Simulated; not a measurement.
# NH3, a composed functional: a self-consistent calculation at fixed positions

Program: an electronic-structure code (development build), plane waves with its own PAW datasets. The system is an isolated atom, molecule or cluster in a periodic box.

## Input

Lengths are in Å, energies in eV and positions fractional. Keys for the starting density, mixing and convergence are left out.

```yaml
crystal:
  lattice:
    - [13.048087, 0.0, 0.0]
    - [0.0, 12.881356, 0.0]
    - [0.0, 0.0, 13.39554]
  atoms:
    - { symbol: "N", position: [0.499331209, 0.482705668, 0.495256052] }
    - { symbol: H, position: [0.544225797, 0.538326434, 0.518295131] }
    - { symbol: H, position: [0.459336532, 0.461673566, 0.556047644] }
    - { symbol: H, position: [0.455774203, 0.504271285, 0.443952356] }
kpoints:
  mp_grid: { grid: [1, 1, 1], shift: [0.0, 0.0, 0.0] }
magnetization:
  spin_polarized: false
scf:
  occupations: { method: fermi_dirac }
  lower_state_search: "off"
hamiltonian:
  pseudopotentials: { kind: paw }
  xc: { exchange: r2scan, correlation: pbe }
basis:
  ecutwfc: 500
```

## Result

- Free energy: -433.8343 eV per cell, -108.4586 eV per atom (its zero depends on the PAW datasets)
- Energy extrapolated to zero smearing: -433.8343 eV per cell
- Valence electrons: 8
- k-points at the start of the run: 1
- Spin: not polarised

Electrons near each atom are the smooth valence density's integral over a sphere (radii in Å: N 1.02, H 0.66). The spheres may overlap, only waves up to 11 Å⁻¹ are summed, and the values aren't ionic charges.

| Atom | Electrons |
|---|---|
| N 1 | 5.62 |
| H 2 | 1.05 |
| H 3 | 0.99 |
| H 4 | 1.14 |

Long-wave Fourier components of the smooth valence density, as its integral over the cell times exp(-iG·r), in electrons:

| h k l | d, Å | Re | Im |
|---|---|---|---|
| 0 0 1 | 13.396 | -7.73 | -0.08 |
| 1 0 0 | 13.048 | -7.73 | -0.20 |
| 0 1 0 | 12.881 | -7.71 | -0.61 |
| 1 0 1 | 9.347 | 7.46 | 0.25 |
| 1 0 -1 | 9.347 | 7.48 | 0.09 |
| 0 1 1 | 9.285 | 7.46 | 0.67 |
| 0 1 -1 | 9.285 | 7.44 | 0.50 |
| 1 1 0 | 9.167 | 7.40 | 0.79 |
| 1 -1 0 | 9.167 | 7.51 | -0.40 |
| 1 1 1 | 7.565 | -7.15 | -0.85 |
| 1 1 -1 | 7.565 | -7.16 | -0.63 |
| 1 -1 1 | 7.565 | -7.23 | 0.33 |
| 1 -1 -1 | 7.565 | -7.28 | 0.46 |
| 0 0 2 | 6.698 | 6.98 | 0.15 |

This state isn't known to be the ground state.
